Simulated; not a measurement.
# Fe10Ge6, r2SCAN: a self-consistent calculation at fixed positions

Program: an electronic-structure code (development build), plane waves with its own PAW datasets. The cell is a known structure type with other elements put in, then strained and with its atoms displaced. It was generated, and needn't be a real material.

## Input

Lengths are in Å, energies in eV and positions fractional. Keys for the starting density, mixing and convergence are left out.

```yaml
crystal:
  lattice:
    - [6.860116, -0.038228, 0.059704]
    - [-3.463164, 5.872664, -0.123578]
    - [0.041911, -0.075974, 5.055979]
  atoms:
    - { symbol: Fe, position: [0.345944, 0.674268, 0.038737] }
    - { symbol: Fe, position: [0.682609, 0.393442, 0.526257] }
    - { symbol: Fe, position: [0.700126, 0.370864, 0.979726] }
    - { symbol: Fe, position: [0.302196, 0.667502, 0.520169] }
    - { symbol: Fe, position: [0.225482, 0.982604, 0.283572] }
    - { symbol: Fe, position: [0.210132, 0.21414, 0.73458] }
    - { symbol: Fe, position: [0.966851, 0.217616, 0.198498] }
    - { symbol: Fe, position: [0.750846, 0.985846, 0.794039] }
    - { symbol: Fe, position: [0.758303, 0.755259, 0.240383] }
    - { symbol: Fe, position: [0.989898, 0.746751, 0.766524] }
    - { symbol: Ge, position: [0.631385, 0.023522, 0.241531] }
    - { symbol: Ge, position: [0.6249, 0.60522, 0.758538] }
    - { symbol: Ge, position: [0.004612, 0.632692, 0.258508] }
    - { symbol: Ge, position: [0.372335, 0.030491, 0.74321] }
    - { symbol: Ge, position: [0.407353, 0.424111, 0.264765] }
    - { symbol: Ge, position: [0.007011, 0.385057, 0.716367] }
kpoints:
  mp_grid: { grid: [3, 3, 4], shift: [0.0, 0.5, 0.5] }
magnetization:
  spin_polarized: false
scf:
  occupations: { method: gaussian, width: 0.0168 }
  lower_state_search: "off"
hamiltonian:
  pseudopotentials: { kind: paw }
  xc: r2scan
basis:
  ecutwfc: 500
```

## Result

- Free energy: -70663.2109 eV per cell, -4416.4507 eV per atom (its zero depends on the PAW datasets)
- Energy extrapolated to zero smearing: -70663.2082 eV per cell
- Valence electrons: 244
- k-points at the start of the run: 18
- Spin: not polarised

Electrons near each atom are the smooth valence density's integral over a sphere (radii in Å: Fe 1.40, Ge 1.40). The spheres may overlap, only waves up to 11 Å⁻¹ are summed, and the values aren't ionic charges.

| Atom | Electrons |
|---|---|
| Fe 1 | 16.03 |
| Fe 2 | 16.56 |
| Fe 3 | 16.29 |
| Fe 4 | 16.14 |
| Fe 5 | 15.95 |
| Fe 6 | 16.02 |
| Fe 7 | 16.05 |
| Fe 8 | 15.82 |
| Fe 9 | 15.96 |
| Fe 10 | 16.08 |
| Ge 11 | 13.75 |
| Ge 12 | 14.05 |
| Ge 13 | 13.91 |
| Ge 14 | 13.60 |
| Ge 15 | 13.40 |
| Ge 16 | 13.63 |

Long-wave Fourier components of the smooth valence density, as its integral over the cell times exp(-iG·r), in electrons:

| h k l | d, Å | Re | Im |
|---|---|---|---|
| 1 -1 0 | 5.946 | -4.68 | -6.37 |
| 1 0 0 | 5.890 | 0.67 | 7.16 |
| 0 1 0 | 5.851 | -14.0 | 8.28 |
| 0 0 1 | 5.054 | 2.60 | 2.69 |
| 1 -1 1 | 3.909 | 8.63 | 13.8 |
| 0 1 -1 | 3.884 | -2.84 | 2.26 |
| 1 0 -1 | 3.837 | 0.51 | 11.2 |
| 1 0 1 | 3.833 | 0.42 | 15.7 |
| 1 -1 -1 | 3.795 | -7.03 | 8.23 |
| 0 1 1 | 3.767 | 14.5 | -2.53 |
| 2 -1 0 | 3.429 | -4.10 | 3.97 |
| 1 -2 0 | 3.407 | -5.50 | 9.32 |
| 1 1 0 | 3.375 | 6.55 | -10.7 |
| 2 -2 0 | 2.973 | -29.8 | -6.73 |

This state isn't known to be the ground state.
